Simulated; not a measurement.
# Na2Sb2O6, r2SCAN: a self-consistent calculation at fixed positions

Program: an electronic-structure code (development build), plane waves with its own PAW datasets. The cell is strained, with displaced atoms. It was generated, and needn't be a real material.

## Input

Lengths are in Å, energies in eV and positions fractional. Keys for the starting density, mixing and convergence are left out.

```yaml
crystal:
  lattice:
    - [2.696813, 4.590078, -0.04596]
    - [-2.720348, 4.603666, -0.030045]
    - [-0.008099, -3.10854, 5.367463]
  atoms:
    - { symbol: Na, position: [0.638974, 0.643057, 0.920818] }
    - { symbol: Na, position: [0.359029, 0.363791, 0.083985] }
    - { symbol: Sb, position: [0.845466, 0.835101, 0.524232] }
    - { symbol: Sb, position: [0.158808, 0.165046, 0.495786] }
    - { symbol: O, position: [0.806371, 0.053971, 0.295746] }
    - { symbol: O, position: [0.42672, 0.817703, 0.294211] }
    - { symbol: O, position: [0.034116, 0.456936, 0.297081] }
    - { symbol: O, position: [0.184705, 0.958658, 0.709747] }
    - { symbol: O, position: [0.569347, 0.186301, 0.703729] }
    - { symbol: O, position: [0.959259, 0.56098, 0.71136] }
kpoints:
  mp_grid: { grid: [4, 4, 4], shift: [0.5, 0.5, 0.5] }
magnetization:
  spin_polarized: false
scf:
  occupations: { method: fermi_dirac, width: 0.0133 }
  lower_state_search: "off"
hamiltonian:
  pseudopotentials: { kind: paw }
  xc: r2scan
basis:
  ecutwfc: 500
```

## Result

- Free energy: -19388.9861 eV per cell, -1938.8986 eV per atom (its zero depends on the PAW datasets)
- Energy extrapolated to zero smearing: -19388.9861 eV per cell
- Valence electrons: 84
- k-points at the start of the run: 32
- Spin: not polarised

Electrons near each atom are the smooth valence density's integral over a sphere (radii in Å: Na 1.40, Sb 1.40, O 0.95). The spheres may overlap, only waves up to 11 Å⁻¹ are summed, and the values aren't ionic charges.

| Atom | Electrons |
|---|---|
| Na 1 | 8.34 |
| Na 2 | 8.35 |
| Sb 3 | 13.93 |
| Sb 4 | 13.83 |
| O 5 | 5.77 |
| O 6 | 5.75 |
| O 7 | 5.76 |
| O 8 | 5.83 |
| O 9 | 5.79 |
| O 10 | 5.80 |

Long-wave Fourier components of the smooth valence density, as the integral over the cell of the density times exp(-iG·r), in electrons:

| h k l | d, Å | Re | Im |
|---|---|---|---|
| 0 0 1 | 5.341 | -19.1 | 1.32 |
| 0 1 0 | 4.486 | 6.01 | 0.32 |
| 1 0 0 | 4.455 | 7.34 | 0.00 |
| 1 1 -1 | 4.438 | 5.73 | 0.40 |
| 1 0 -1 | 4.050 | -16.3 | -0.99 |
| 0 1 -1 | 4.045 | -15.9 | -0.52 |
| 1 1 0 | 3.959 | -15.1 | 0.46 |
| 1 1 -2 | 3.045 | -21.9 | -1.16 |
| 0 1 1 | 3.038 | -21.1 | 1.39 |
| 1 0 1 | 3.017 | -22.0 | 1.01 |
| 1 -1 0 | 2.708 | 15.8 | -0.55 |
| 1 2 -1 | 2.673 | 17.6 | 1.03 |
| 0 0 2 | 2.671 | 0.84 | -1.62 |
| 2 1 -1 | 2.661 | 17.5 | 0.44 |

This state isn't known to be the ground state.
